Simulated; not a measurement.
# MgN2AsBe, r2SCAN: a self-consistent calculation at fixed positions

Program: an electronic-structure code (development build), plane waves with its own PAW datasets. The cell is a crystal's, with a point defect. It was generated, and needn't be a real material.

## Input

Lengths are in Å, energies in eV and positions fractional. Keys for the starting density, mixing and convergence are left out.

```yaml
crystal:
  lattice:
    - [1.570848, 2.701109, -0.026657]
    - [-1.532111, 2.678744, -0.022486]
    - [-0.007182, -0.048848, 5.420382]
  atoms:
    - { symbol: Mg, position: [0.981386, 0.003063, 0.002004] }
    - { symbol: "N", position: [0.326868, 0.33082, 0.28733] }
    - { symbol: "N", position: [0.659798, 0.680218, 0.719666] }
    - { symbol: As, position: [0.321144, 0.33289, 0.623113] }
    - { symbol: Be, position: [0.689724, 0.655876, 0.388825] }
kpoints:
  mp_grid: { grid: [7, 7, 4], shift: [0.0, 0.0, 0.0] }
magnetization:
  spin_polarized: false
scf:
  occupations: { method: methfessel_paxton, width: 0.2982 }
  lower_state_search: "off"
hamiltonian:
  pseudopotentials: { kind: paw }
  xc: r2scan
basis:
  ecutwfc: 500
```

## Result

- Free energy: -7648.2023 eV per cell, -1529.6405 eV per atom (its zero depends on the PAW datasets)
- Energy extrapolated to zero smearing: -7648.1991 eV per cell
- Valence electrons: 37
- k-points at the start of the run: 99
- Spin: not polarised

Electrons near each atom are the smooth valence density's integral over a sphere (radii in Å: Mg 1.40, N 1.02, As 1.40, Be 1.31). The spheres may overlap, only waves up to 11 Å⁻¹ are summed, and the values aren't ionic charges.

| Atom | Electrons |
|---|---|
| Mg 1 | 9.29 |
| N 2 | 5.10 |
| N 3 | 5.31 |
| As 4 | 16.02 |
| Be 5 | 3.34 |

Long-wave Fourier components of the smooth valence density, as its integral over the cell times exp(-iG·r), in electrons:

| h k l | d, Å | Re | Im |
|---|---|---|---|
| 0 0 1 | 5.420 | -3.44 | 8.14 |
| 0 0 2 | 2.710 | 1.34 | -8.81 |
| 1 0 0 | 2.704 | -0.63 | -7.47 |
| 1 1 0 | 2.689 | -2.21 | 8.05 |
| 0 1 0 | 2.671 | -0.99 | -7.81 |
| 1 0 -1 | 2.431 | 8.74 | 9.00 |
| 1 1 -1 | 2.427 | 11.1 | -0.95 |
| 1 0 1 | 2.409 | 10.4 | 3.33 |
| 0 1 -1 | 2.402 | 9.51 | 7.84 |
| 1 1 1 | 2.392 | 9.95 | -7.58 |
| 0 1 1 | 2.389 | 10.5 | 2.22 |
| 1 1 -2 | 1.926 | 3.09 | -2.87 |
| 1 0 -2 | 1.925 | 12.1 | -2.27 |
| 0 1 -2 | 1.909 | 11.6 | -3.50 |

This state isn't known to be the ground state.
